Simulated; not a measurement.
# Pt4Gd4, r2SCAN: a self-consistent calculation at fixed positions

Program: an electronic-structure code (development build), plane waves with its own PAW datasets. The cell is a slab in vacuum. It was generated, and needn't be a real material.

## Input

Lengths are in Å, energies in eV and positions fractional. Keys for the starting density, mixing and convergence are left out.

```yaml
crystal:
  lattice:
    - [7.168846, 0.0, 0.0]
    - [-0.282816, 4.325275, 0.0]
    - [0.0, 0.0, 16.865547]
  atoms:
    - { symbol: Pt, position: [0.011408, 0.291642, 0.052067] }
    - { symbol: Pt, position: [0.461561, 0.775245, 0.221027] }
    - { symbol: Pt, position: [0.546366, 0.269946, 0.112428] }
    - { symbol: Pt, position: [0.969167, 0.795518, 0.285807] }
    - { symbol: Gd, position: [0.178473, 0.275602, 0.221802] }
    - { symbol: Gd, position: [0.328323, 0.767389, 0.033893] }
    - { symbol: Gd, position: [0.6877, 0.256509, 0.282496] }
    - { symbol: Gd, position: [0.815297, 0.783898, 0.110646] }
kpoints:
  mp_grid: { grid: [3, 4, 1], shift: [0.5, 0.5, 0.0] }
magnetization:
  spin_polarized: false
scf:
  occupations: { method: fermi_dirac, width: 0.0614 }
  lower_state_search: standard
hamiltonian:
  pseudopotentials: { kind: paw }
  xc: r2scan
basis:
  ecutwfc: 500
```

## Result

- Free energy: -87505.0677 eV per cell, -10938.1335 eV per atom (its zero depends on the PAW datasets)
- Energy extrapolated to zero smearing: -87504.9310 eV per cell
- Valence electrons: 144
- k-points at the start of the run: 6
- Spin: not polarised

Electrons near each atom are the smooth valence density's integral over a sphere (radii in Å: Pt 1.40, Gd 1.40). The spheres may overlap, only waves up to 11 Å⁻¹ are summed, and the values aren't ionic charges.

| Atom | Electrons |
|---|---|
| Pt 1 | 17.01 |
| Pt 2 | 17.04 |
| Pt 3 | 17.04 |
| Pt 4 | 17.03 |
| Gd 5 | 15.88 |
| Gd 6 | 15.80 |
| Gd 7 | 15.88 |
| Gd 8 | 15.93 |

Long-wave Fourier components of the smooth valence density, as the integral over the cell of the density times exp(-iG·r), in electrons:

| h k l | d, Å | Re | Im |
|---|---|---|---|
| 0 0 1 | 16.866 | 59.8 | -101 |
| 0 0 2 | 8.433 | -27.6 | -48.0 |
| 1 0 0 | 7.154 | 0.65 | 3.77 |
| 1 0 1 | 6.586 | 5.45 | -5.05 |
| 1 0 -1 | 6.586 | -11.2 | -8.25 |
| 0 0 3 | 5.622 | 7.79 | 2.38 |
| 1 0 2 | 5.455 | 3.17 | 0.99 |
| 1 0 -2 | 5.455 | 5.17 | -18.8 |
| 1 0 3 | 4.420 | 24.2 | -2.63 |
| 1 0 -3 | 4.420 | 9.93 | -0.49 |
| 0 1 0 | 4.325 | 2.40 | -0.38 |
| 0 0 4 | 4.216 | 25.1 | -35.3 |
| 0 1 1 | 4.190 | -3.25 | -4.17 |
| 0 1 -1 | 4.190 | -0.72 | 2.29 |

This state isn't known to be the ground state. Spin polarisation was switched off, and a magnetic state may lie much lower.
